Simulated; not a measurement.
# N3Bi3Ca9, r2SCAN: a self-consistent calculation at fixed positions

Program: an electronic-structure code (development build), plane waves with its own PAW datasets. The cell is a slab in vacuum. It was generated, and needn't be a real material.

## Input

Lengths are in Å, energies in eV and positions fractional. Keys for the starting density, mixing and convergence are left out.

```yaml
crystal:
  lattice:
    - [6.976139, 0.0, 0.0]
    - [-0.064691, -4.872757, 0.0]
    - [0.0, 0.0, 25.86806349]
  atoms:
    - { symbol: "N", position: [0.586084, 0.457118, 0.33283408] }
    - { symbol: "N", position: [0.087937, 0.463676, 0.46821708] }
    - { symbol: "N", position: [0.614569, 0.443728, 0.5947158] }
    - { symbol: Bi, position: [0.104986, 0.986919, 0.33120296] }
    - { symbol: Bi, position: [0.597237, 0.982256, 0.47231439] }
    - { symbol: Bi, position: [0.114716, 0.015184, 0.61383005] }
    - { symbol: Ca, position: [0.377794, 0.504757, 0.39314121] }
    - { symbol: Ca, position: [0.893578, 0.443158, 0.5339539] }
    - { symbol: Ca, position: [0.393078, 0.481578, 0.66454549] }
    - { symbol: Ca, position: [0.872028, 0.459749, 0.3933389] }
    - { symbol: Ca, position: [0.392437, 0.521364, 0.53028211] }
    - { symbol: Ca, position: [0.912905, 0.482011, 0.6714095] }
    - { symbol: Ca, position: [0.654279, 0.989749, 0.3285905] }
    - { symbol: Ca, position: [0.120283, 0.024686, 0.46516937] }
    - { symbol: Ca, position: [0.655148, 0.968032, 0.60456369] }
kpoints:
  mp_grid: { grid: [3, 4, 1], shift: [0.5, 0.5, 0.0] }
magnetization:
  spin_polarized: false
scf:
  occupations: { method: fermi_dirac, width: 0.0479 }
  lower_state_search: "off"
hamiltonian:
  pseudopotentials: { kind: paw }
  xc: r2scan
efield:
  axis: 3
  dipole_correction: true
basis:
  ecutwfc: 500
```

## Result

- Free energy: -54792.2402 eV per cell, -3652.8160 eV per atom (its zero depends on the PAW datasets)
- Energy extrapolated to zero smearing: -54792.1958 eV per cell
- Valence electrons: 150
- k-points at the start of the run: 6
- Spin: not polarised

Electrons near each atom are the smooth valence density's integral over a sphere (radii in Å: N 1.02, Bi 1.40, Ca 1.40). The spheres may overlap, only waves up to 11 Å⁻¹ are summed, and the values aren't ionic charges.

| Atom | Electrons |
|---|---|
| N 1 | 4.64 |
| N 2 | 4.79 |
| N 3 | 4.74 |
| Bi 4 | 12.90 |
| Bi 5 | 13.02 |
| Bi 6 | 13.03 |
| Ca 7 | 8.59 |
| Ca 8 | 8.62 |
| Ca 9 | 8.44 |
| Ca 10 | 8.47 |
| Ca 11 | 8.53 |
| Ca 12 | 8.38 |
| Ca 13 | 8.45 |
| Ca 14 | 8.61 |
| Ca 15 | 8.52 |

Long-wave Fourier components of the smooth valence density, as its integral over the cell times exp(-iG·r), in electrons:

| h k l | d, Å | Re | Im |
|---|---|---|---|
| 0 0 1 | 25.868 | -111 | -4.34 |
| 0 0 2 | 12.934 | 30.0 | 2.12 |
| 0 0 3 | 8.623 | 27.4 | 4.49 |
| 1 0 0 | 6.976 | 2.70 | 1.64 |
| 1 0 1 | 6.735 | 0.17 | -0.32 |
| 1 0 -1 | 6.735 | -1.57 | -1.88 |
| 0 0 4 | 6.467 | -27.6 | -6.22 |
| 1 0 2 | 6.140 | -3.05 | -0.41 |
| 1 0 -2 | 6.140 | -3.28 | 0.74 |
| 1 0 3 | 5.423 | 1.65 | -0.79 |
| 1 0 -3 | 5.423 | 8.21 | 1.16 |
| 0 0 5 | 5.174 | -5.73 | -2.15 |
| 0 1 0 | 4.873 | -0.64 | -7.00 |
| 0 1 1 | 4.788 | 2.58 | -6.49 |

This state isn't known to be the ground state.
